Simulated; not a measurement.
# Tl3SbSe4, r2SCAN: a self-consistent calculation at fixed positions

Program: an electronic-structure code (development build), plane waves with its own PAW datasets. The cell is a crystal's, with a point defect. It was generated, and needn't be a real material.

## Input

Lengths are in Å, energies in eV and positions fractional. Keys for the starting density, mixing and convergence are left out.

```yaml
crystal:
  lattice:
    - [3.893891, 0.049786, -3.966782]
    - [0.107435, 7.618014, 0.007863]
    - [3.684564, 0.057649, 3.757455]
  atoms:
    - { symbol: Tl, position: [0.988289, 0.999263, 0.991793] }
    - { symbol: Tl, position: [0.054087, 0.51774, 0.013161] }
    - { symbol: Tl, position: [0.514997, 0.989673, 0.487204] }
    - { symbol: Sb, position: [0.487341, 0.500165, 0.456527] }
    - { symbol: Se, position: [0.981774, 0.242869, 0.524923] }
    - { symbol: Se, position: [0.016206, 0.794157, 0.491028] }
    - { symbol: Se, position: [0.511072, 0.227994, 0.001654] }
    - { symbol: Se, position: [0.500703, 0.744341, 0.943559] }
kpoints:
  mp_grid: { grid: [3, 3, 4], shift: [0.5, 0.0, 0.5] }
magnetization:
  spin_polarized: false
scf:
  occupations: { method: fermi_dirac }
  lower_state_search: "off"
hamiltonian:
  pseudopotentials: { kind: paw }
  xc: r2scan
total_charge: -1
basis:
  ecutwfc: 500
```

## Result

- Free energy: -62779.1220 eV per cell, -7847.3902 eV per atom (its zero depends on the PAW datasets)
- Energy extrapolated to zero smearing: -62779.0434 eV per cell
- Valence electrons: 119
- k-points at the start of the run: 18
- Spin: not polarised

Electrons near each atom are the smooth valence density's integral over a sphere (radii in Å: Tl 1.40, Sb 1.40, Se 1.40). The spheres may overlap, only waves up to 11 Å⁻¹ are summed, and the values aren't ionic charges.

| Atom | Electrons |
|---|---|
| Tl 1 | 11.22 |
| Tl 2 | 11.21 |
| Tl 3 | 11.23 |
| Sb 4 | 12.74 |
| Se 5 | 14.85 |
| Se 6 | 14.92 |
| Se 7 | 14.89 |
| Se 8 | 14.91 |

Long-wave Fourier components of the smooth valence density, as its integral over the cell times exp(-iG·r), in electrons:

| h k l | d, Å | Re | Im |
|---|---|---|---|
| 0 1 0 | 7.616 | 4.42 | 1.65 |
| 1 0 0 | 5.557 | -2.51 | -1.49 |
| 0 0 1 | 5.261 | -2.08 | 1.67 |
| 1 1 0 | 4.529 | 9.28 | 5.25 |
| 1 -1 0 | 4.450 | 1.33 | 5.58 |
| 0 1 1 | 4.373 | -3.06 | 3.28 |
| 0 1 -1 | 4.285 | 0.57 | -3.08 |
| 1 0 -1 | 3.858 | -13.0 | -1.74 |
| 0 2 0 | 3.808 | -11.7 | 0.45 |
| 1 0 1 | 3.784 | -14.5 | -1.14 |
| 1 -1 -1 | 3.446 | 1.73 | 0.80 |
| 1 1 -1 | 3.437 | -14.5 | 5.11 |
| 1 1 1 | 3.428 | -0.18 | 3.49 |
| 1 -1 1 | 3.351 | -10.7 | -1.19 |

This state isn't known to be the ground state.
